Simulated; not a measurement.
# CdCuF2, PBE: a self-consistent calculation at fixed positions

Program: an electronic-structure code (development build), plane waves with its own PAW datasets. The cell is a known structure type with other elements put in, at an estimated volume. It was generated, and needn't be a real material.

## Input

Lengths are in Å, energies in eV and positions fractional. Keys for the starting density, mixing and convergence are left out.

```yaml
crystal:
  lattice:
    - [2.86484052, 1.66685148, 0.0]
    - [2.86484052, -1.66685148, 0.0]
    - [0.12478168, 0.0, -5.67326236]
  atoms:
    - { symbol: Cd, position: [0.0, 0.0, 0.0] }
    - { symbol: Cu, position: [0.5, 0.5, 0.5], spin: 1, spin_axis: [1.0, 0.0, 0.0] }
    - { symbol: F, position: [0.3343, 0.3343, 0.2067] }
    - { symbol: F, position: [0.6657, 0.6657, 0.7933] }
kpoints:
  mp_grid: { grid: [6, 6, 3], shift: [0.0, 0.0, 0.0] }
magnetization:
  noncollinear: true
  spin_orbit: false
  spin_spiral: { q: [0.0, 0.0, 0.5] }
scf:
  occupations: { method: fermi_dirac, width: 0.0332 }
hamiltonian:
  pseudopotentials: { kind: paw }
  xc: pbe
basis:
  ecutwfc: 420
```

## Result

- Free energy: -16494.5390 eV per cell, -4123.6348 eV per atom (its zero depends on the PAW datasets)
- Energy extrapolated to zero smearing: -16494.5380 eV per cell
- Valence electrons: 53
- k-points at the start of the run: 34
- Spin: spinor wavefunctions, with every site's spin moment under 0.01 μB

Electrons near each atom are the smooth valence density's integral over a sphere (radii in Å: Cd 1.40, Cu 1.40, F 0.96). The spheres may overlap, only waves up to 11 Å⁻¹ are summed, and the values aren't ionic charges.

| Atom | Electrons |
|---|---|
| Cd 1 | 18.78 |
| Cu 2 | 18.52 |
| F 3 | 6.73 |
| F 4 | 6.73 |

Long-wave Fourier components of the smooth valence density, as its integral over the cell times exp(-iG·r), in electrons:

| h k l | d, Å | Re | Im |
|---|---|---|---|
| 0 0 1 | 5.673 | 3.58 | 0.00 |
| 0 1 0 | 2.881 | -6.54 | 0.00 |
| 1 0 0 | 2.881 | -6.54 | 0.00 |
| 1 1 0 | 2.864 | 22.1 | 0.00 |
| 0 0 2 | 2.837 | 18.2 | 0.00 |
| 0 1 1 | 2.580 | 16.0 | 0.00 |
| 1 0 1 | 2.580 | 16.0 | 0.00 |
| 1 1 1 | 2.580 | 5.52 | 0.00 |
| 0 1 -1 | 2.558 | 32.3 | 0.00 |
| 1 0 -1 | 2.558 | 32.3 | 0.00 |
| 1 1 -1 | 2.534 | -11.0 | 0.00 |
| 1 1 2 | 2.038 | 28.4 | 0.00 |
| 0 1 2 | 2.033 | -2.28 | 0.00 |
| 1 0 2 | 2.033 | -2.28 | 0.00 |

This state isn't known to be the ground state.
